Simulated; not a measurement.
# Br2Ba2O4F4, PBE: a self-consistent calculation at fixed positions

Program: an electronic-structure code (development build), plane waves with its own PAW datasets. The cell is a known structure type with other elements put in, then strained and with its atoms displaced. It was generated, and needn't be a real material.

## Input

Lengths are in Å, energies in eV and positions fractional. Keys for the starting density, mixing and convergence are left out.

```yaml
crystal:
  lattice:
    - [3.610185, 3.789434, 4.1e-05]
    - [3.607745, -3.787109, 0.002028]
    - [-0.002196, 0.002008, -7.655258]
  atoms:
    - { symbol: Br, position: [0.542774, 0.460766, 0.747875] }
    - { symbol: Br, position: [0.461713, 0.538674, 0.255585] }
    - { symbol: Ba, position: [0.994766, 0.001103, 0.001578] }
    - { symbol: Ba, position: [0.006616, 0.001876, 0.499587] }
    - { symbol: O, position: [0.692133, 0.313631, 0.942097] }
    - { symbol: O, position: [0.317558, 0.696713, 0.438762] }
    - { symbol: O, position: [0.311732, 0.683743, 0.062025] }
    - { symbol: O, position: [0.690899, 0.30787, 0.560908] }
    - { symbol: F, position: [0.247375, 0.169561, 0.751874] }
    - { symbol: F, position: [0.752484, 0.828789, 0.252297] }
    - { symbol: F, position: [0.169756, 0.247893, 0.246602] }
    - { symbol: F, position: [0.822313, 0.75538, 0.756534] }
kpoints:
  mp_grid: { grid: [4, 4, 3], shift: [0.0, 0.0, 0.0] }
magnetization:
  spin_polarized: false
scf:
  occupations: { method: fermi_dirac }
  lower_state_search: "off"
hamiltonian:
  pseudopotentials: { kind: paw }
  xc: pbe
basis:
  ecutwfc: 420
```

## Result

- Free energy: -22962.5866 eV per cell, -1913.5489 eV per atom (its zero depends on the PAW datasets)
- Energy extrapolated to zero smearing: -22962.4529 eV per cell
- Valence electrons: 86
- k-points at the start of the run: 26
- Spin: not polarised

Electrons near each atom are the smooth valence density's integral over a sphere (radii in Å: Br 1.40, Ba 1.40, O 0.95, F 0.96). The spheres may overlap, only waves up to 11 Å⁻¹ are summed, and the values aren't ionic charges.

| Atom | Electrons |
|---|---|
| Br 1 | 6.46 |
| Br 2 | 6.51 |
| Ba 3 | 7.54 |
| Ba 4 | 7.53 |
| O 5 | 5.55 |
| O 6 | 5.59 |
| O 7 | 5.55 |
| O 8 | 5.57 |
| F 9 | 6.72 |
| F 10 | 6.73 |
| F 11 | 6.73 |
| F 12 | 6.73 |

Long-wave Fourier components of the smooth valence density, as its integral over the cell times exp(-iG·r), in electrons:

| h k l | d, Å | Re | Im |
|---|---|---|---|
| 0 0 1 | 7.655 | 0.19 | -0.26 |
| 1 0 0 | 5.228 | 1.96 | 0.38 |
| 0 1 0 | 5.224 | 2.46 | -0.10 |
| 1 0 -1 | 4.317 | 8.49 | 0.51 |
| 1 0 1 | 4.317 | -7.34 | 0.24 |
| 0 1 -1 | 4.317 | -8.12 | -0.29 |
| 0 1 1 | 4.314 | 7.42 | 0.02 |
| 0 0 2 | 3.828 | -6.95 | 0.46 |
| 1 -1 0 | 3.788 | 23.4 | 0.52 |
| 1 1 0 | 3.609 | 14.7 | -0.86 |
| 1 -1 1 | 3.396 | 18.7 | 0.24 |
| 1 -1 -1 | 3.395 | -17.9 | 0.12 |
| 1 1 -1 | 3.265 | -0.55 | 0.82 |
| 1 1 1 | 3.264 | -0.28 | 0.40 |

This state isn't known to be the ground state.
